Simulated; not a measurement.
# Ni2S2Si, r2SCAN: a self-consistent calculation at fixed positions

Program: an electronic-structure code (development build), plane waves with its own PAW datasets. The cell is a known structure type with other elements put in, at an estimated volume. It was generated, and needn't be a real material.

## Input

Lengths are in Å, energies in eV and positions fractional. Keys for the starting density, mixing and convergence are left out.

```yaml
crystal:
  lattice:
    - [1.63369292, 2.82963286, 0.0]
    - [-1.63369292, 2.82963286, 0.0]
    - [0.0, -1.8864219, 8.47118402]
  atoms:
    - { symbol: Ni, position: [0.374, 0.374, 0.122] }
    - { symbol: Ni, position: [0.626, 0.626, 0.878] }
    - { symbol: S, position: [0.23, 0.23, 0.69] }
    - { symbol: S, position: [0.77, 0.77, 0.31] }
    - { symbol: Si, position: [0.0, 0.0, 0.0] }
kpoints:
  mp_grid: { grid: [6, 6, 2], shift: [0.0, 0.0, 0.0] }
magnetization:
  spin_polarized: false
scf:
  occupations: { method: methfessel_paxton, width: 0.0344 }
  lower_state_search: "off"
hamiltonian:
  pseudopotentials: { kind: paw }
  xc: r2scan
basis:
  ecutwfc: 500
```

## Result

- Free energy: -14140.2363 eV per cell, -2828.0473 eV per atom (its zero depends on the PAW datasets)
- Energy extrapolated to zero smearing: -14140.2361 eV per cell
- Valence electrons: 52
- k-points at the start of the run: 26
- Spin: not polarised

Electrons near each atom are the smooth valence density's integral over a sphere (radii in Å: Ni 1.38, S 1.32, Si 1.40). The spheres may overlap, only waves up to 11 Å⁻¹ are summed, and the values aren't ionic charges.

| Atom | Electrons |
|---|---|
| Ni 1 | 18.21 |
| Ni 2 | 18.21 |
| S 3 | 5.10 |
| S 4 | 5.10 |
| Si 5 | 4.51 |

Long-wave Fourier components of the smooth valence density, as its integral over the cell times exp(-iG·r), in electrons:

| h k l | d, Å | Re | Im |
|---|---|---|---|
| 0 0 1 | 8.471 | 24.3 | 0.00 |
| 0 0 2 | 4.236 | -2.37 | 0.00 |
| 0 0 3 | 2.824 | -12.5 | 0.00 |
| 0 1 0 | 2.812 | -17.1 | 0.00 |
| 1 0 0 | 2.812 | -17.1 | 0.00 |
| 1 1 -1 | 2.812 | -17.1 | 0.00 |
| 0 1 -1 | 2.762 | -3.78 | 0.00 |
| 1 0 -1 | 2.762 | -3.78 | 0.00 |
| 1 1 0 | 2.762 | -3.78 | 0.00 |
| 0 1 1 | 2.585 | -21.2 | 0.00 |
| 1 0 1 | 2.585 | -21.2 | 0.00 |
| 1 1 -2 | 2.585 | -21.2 | 0.00 |
| 0 1 -2 | 2.472 | 19.1 | 0.00 |
| 1 0 -2 | 2.472 | 19.1 | 0.00 |

This state isn't known to be the ground state.
